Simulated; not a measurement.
# Mn4Gd2, r2SCAN: a self-consistent calculation at fixed positions

Program: an electronic-structure code (development build), plane waves with its own PAW datasets. The cell is a known structure type with other elements put in, at an estimated volume. It was generated, and needn't be a real material.

## Input

Lengths are in Å, energies in eV and positions fractional. Keys for the starting density, mixing and convergence are left out.

```yaml
crystal:
  lattice:
    - [0.0, 3.768579, 3.768579]
    - [3.768579, 0.0, 3.768579]
    - [3.768579, 3.768579, 0.0]
  atoms:
    - { symbol: Mn, position: [0.625, 0.625, 0.625] }
    - { symbol: Mn, position: [0.125, 0.625, 0.625] }
    - { symbol: Mn, position: [0.625, 0.625, 0.125] }
    - { symbol: Mn, position: [0.625, 0.125, 0.625] }
    - { symbol: Gd, position: [0.0, 0.0, 0.0] }
    - { symbol: Gd, position: [0.25, 0.25, 0.25] }
kpoints:
  mp_grid: { grid: [4, 4, 4], shift: [0.0, 0.0, 0.0] }
magnetization:
  spin_polarized: false
scf:
  occupations: { method: fermi_dirac }
  lower_state_search: standard
hamiltonian:
  pseudopotentials: { kind: paw }
  xc: r2scan
basis:
  ecutwfc: 500
```

## Result

- Free energy: -34287.6589 eV per cell, -5714.6098 eV per atom (its zero depends on the PAW datasets)
- Energy extrapolated to zero smearing: -34287.3946 eV per cell
- Valence electrons: 96
- k-points at the start of the run: 36 (the crystal's symmetry wasn't imposed)
- Spin: not polarised

Electrons near each atom are the smooth valence density's integral over a sphere (radii in Å: Mn 1.40, Gd 1.40). The spheres may overlap, only waves up to 11 Å⁻¹ are summed, and the values aren't ionic charges.

| Atom | Electrons |
|---|---|
| Mn 1 | 14.46 |
| Mn 2 | 14.46 |
| Mn 3 | 14.46 |
| Mn 4 | 14.46 |
| Gd 5 | 15.95 |
| Gd 6 | 15.95 |

Long-wave Fourier components of the smooth valence density, as its integral over the cell times exp(-iG·r), in electrons:

| h k l | d, Å | Re | Im |
|---|---|---|---|
| 0 0 1 | 4.352 | -4.10 | 4.10 |
| 0 1 0 | 4.352 | -4.10 | 4.10 |
| 1 0 0 | 4.352 | -4.10 | 4.10 |
| 1 1 1 | 4.352 | -4.10 | -4.10 |
| 1 -1 0 | 2.665 | 18.8 | 0.00 |
| 0 1 -1 | 2.665 | 18.8 | 0.00 |
| 1 0 -1 | 2.665 | 18.8 | 0.00 |
| 1 2 1 | 2.665 | 18.8 | 0.00 |
| 2 1 1 | 2.665 | 18.8 | 0.00 |
| 1 1 2 | 2.665 | 18.8 | 0.00 |
| 0 2 1 | 2.272 | 19.8 | 19.8 |
| 1 2 0 | 2.272 | 19.8 | 19.8 |
| 2 0 1 | 2.272 | 19.8 | 19.8 |
| 2 1 0 | 2.272 | 19.8 | 19.8 |

This state isn't known to be the ground state.
